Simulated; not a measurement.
# Mo2Pd2O8, r2SCAN: a self-consistent calculation at fixed positions

Program: an electronic-structure code (development build), plane waves with its own PAW datasets. The cell is a known structure type with other elements put in, at an estimated volume. It was generated, and needn't be a real material.

## Input

Lengths are in Å, energies in eV and positions fractional. Keys for the starting density, mixing and convergence are left out.

```yaml
crystal:
  lattice:
    - [4.767162, 0.0, 0.0]
    - [0.0, 5.822473, 0.0]
    - [-0.026971, 0.0, 4.968006]
  atoms:
    - { symbol: Mo, position: [0.0, 0.8119, 0.25] }
    - { symbol: Mo, position: [0.0, 0.1881, 0.75] }
    - { symbol: Pd, position: [0.5, 0.69182, 0.75] }
    - { symbol: Pd, position: [0.5, 0.30818, 0.25] }
    - { symbol: O, position: [0.2538, 0.6236, 0.4014] }
    - { symbol: O, position: [0.7462, 0.6236, 0.0986] }
    - { symbol: O, position: [0.7462, 0.3764, 0.5986] }
    - { symbol: O, position: [0.2538, 0.3764, 0.9014] }
    - { symbol: O, position: [0.7835, 0.895, 0.5603] }
    - { symbol: O, position: [0.2165, 0.895, 0.9397] }
    - { symbol: O, position: [0.2165, 0.105, 0.4397] }
    - { symbol: O, position: [0.7835, 0.105, 0.0603] }
kpoints:
  mp_grid: { grid: [4, 3, 4], shift: [0.5, 0.0, 0.5] }
magnetization:
  spin_polarized: false
scf:
  occupations: { method: cold, width: 0.139 }
  lower_state_search: "off"
hamiltonian:
  pseudopotentials: { kind: paw }
  xc: r2scan
basis:
  ecutwfc: 500
```

## Result

- Free energy: -28451.2472 eV per cell, -2370.9373 eV per atom (its zero depends on the PAW datasets)
- Energy extrapolated to zero smearing: -28451.2498 eV per cell
- Valence electrons: 112
- k-points at the start of the run: 16
- Spin: not polarised

Electrons near each atom are the smooth valence density's integral over a sphere (radii in Å: Mo 1.40, Pd 1.40, O 0.95). The spheres may overlap, only waves up to 11 Å⁻¹ are summed, and the values aren't ionic charges.

| Atom | Electrons |
|---|---|
| Mo 1 | 13.71 |
| Mo 2 | 13.71 |
| Pd 3 | 17.28 |
| Pd 4 | 17.28 |
| O 5 | 5.74 |
| O 6 | 5.74 |
| O 7 | 5.74 |
| O 8 | 5.74 |
| O 9 | 5.75 |
| O 10 | 5.75 |
| O 11 | 5.75 |
| O 12 | 5.75 |

Long-wave Fourier components of the smooth valence density, as its integral over the cell times exp(-iG·r), in electrons:

| h k l | d, Å | Re | Im |
|---|---|---|---|
| 0 1 0 | 5.822 | -0.76 | 0.00 |
| 1 0 0 | 4.767 | -4.64 | 0.00 |
| 0 1 1 | 3.779 | -4.52 | 0.00 |
| 0 1 -1 | 3.779 | 4.52 | 0.00 |
| 1 1 0 | 3.688 | 19.7 | 0.00 |
| 1 -1 0 | 3.688 | 19.7 | 0.00 |
| 1 1 -1 | 2.967 | -34.2 | 0.00 |
| 1 -1 -1 | 2.967 | 34.2 | 0.00 |
| 1 1 1 | 2.956 | 33.6 | 0.00 |
| 1 -1 1 | 2.956 | -33.6 | 0.00 |
| 0 2 0 | 2.911 | -22.5 | 0.00 |
| 0 2 1 | 2.512 | 7.11 | 0.00 |
| 0 2 -1 | 2.512 | -7.11 | 0.00 |
| 1 2 0 | 2.485 | 6.58 | 0.00 |

This state isn't known to be the ground state.
